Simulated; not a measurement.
# O8As2B2, PBE: a self-consistent calculation at fixed positions

Program: an electronic-structure code (development build), plane waves with its own PAW datasets. The cell is strained, with displaced atoms. It was generated, and needn't be a real material.

## Input

Lengths are in Å, energies in eV and positions fractional. Keys for the starting density, mixing and convergence are left out.

```yaml
crystal:
  lattice:
    - [-2.233206, 2.183917, 3.417915]
    - [4.449334, -0.039358, 0.014602]
    - [2.154491, 6.571456, -3.482418]
  atoms:
    - { symbol: O, position: [0.324035, 0.276975, 0.085786] }
    - { symbol: O, position: [0.819563, 0.293433, 0.572862] }
    - { symbol: O, position: [0.215668, 0.112826, 0.491765] }
    - { symbol: O, position: [0.703542, 0.145705, 0.980694] }
    - { symbol: O, position: [0.062624, 0.966942, 0.805932] }
    - { symbol: O, position: [0.570182, 0.963813, 0.308805] }
    - { symbol: O, position: [0.401237, 0.60506, 0.657262] }
    - { symbol: O, position: [0.878051, 0.61883, 0.135802] }
    - { symbol: As, position: [0.987258, 0.990822, 0.991487] }
    - { symbol: As, position: [0.502085, 0.010669, 0.501521] }
    - { symbol: B, position: [0.128454, 0.245964, 0.63536] }
    - { symbol: B, position: [0.636068, 0.281989, 0.112919] }
kpoints:
  mp_grid: { grid: [5, 5, 3], shift: [0.5, 0.0, 0.5] }
magnetization:
  spin_polarized: false
scf:
  occupations: { method: fermi_dirac }
  lower_state_search: "off"
hamiltonian:
  pseudopotentials: { kind: paw }
  xc: pbe
basis:
  ecutwfc: 420
```

## Result

- Free energy: -14561.5811 eV per cell, -1213.4651 eV per atom (its zero depends on the PAW datasets)
- Energy extrapolated to zero smearing: -14561.5811 eV per cell
- Valence electrons: 84
- k-points at the start of the run: 38
- Spin: not polarised

Electrons near each atom are the smooth valence density's integral over a sphere (radii in Å: O 0.95, As 1.40, B 1.15). The spheres may overlap, only waves up to 11 Å⁻¹ are summed, and the values aren't ionic charges.

| Atom | Electrons |
|---|---|
| O 1 | 5.91 |
| O 2 | 5.98 |
| O 3 | 5.99 |
| O 4 | 5.90 |
| O 5 | 6.09 |
| O 6 | 5.87 |
| O 7 | 5.85 |
| O 8 | 6.07 |
| As 9 | 17.49 |
| As 10 | 17.68 |
| B 11 | 4.30 |
| B 12 | 4.88 |

Long-wave Fourier components of the smooth valence density, as its integral over the cell times exp(-iG·r), in electrons:

| h k l | d, Å | Re | Im |
|---|---|---|---|
| 0 0 1 | 7.435 | 0.42 | 1.54 |
| 1 0 0 | 4.040 | -0.96 | 1.86 |
| 1 -1 0 | 3.824 | 0.69 | -2.33 |
| 0 1 1 | 3.785 | -0.76 | 1.47 |
| 0 1 0 | 3.747 | 28.4 | -11.4 |
| 1 -1 -1 | 3.725 | 27.4 | -11.3 |
| 0 0 2 | 3.718 | 26.8 | -11.5 |
| 1 0 1 | 3.669 | 26.8 | 12.5 |
| 1 0 -1 | 3.441 | 16.3 | 0.23 |
| 1 -1 1 | 3.148 | 15.9 | -0.51 |
| 0 1 2 | 3.093 | 15.7 | 1.89 |
| 0 1 -1 | 3.031 | -0.88 | 0.72 |
| 1 -1 -2 | 2.989 | -0.51 | -2.37 |
| 1 0 2 | 2.846 | 0.02 | 3.30 |

This state isn't known to be the ground state.
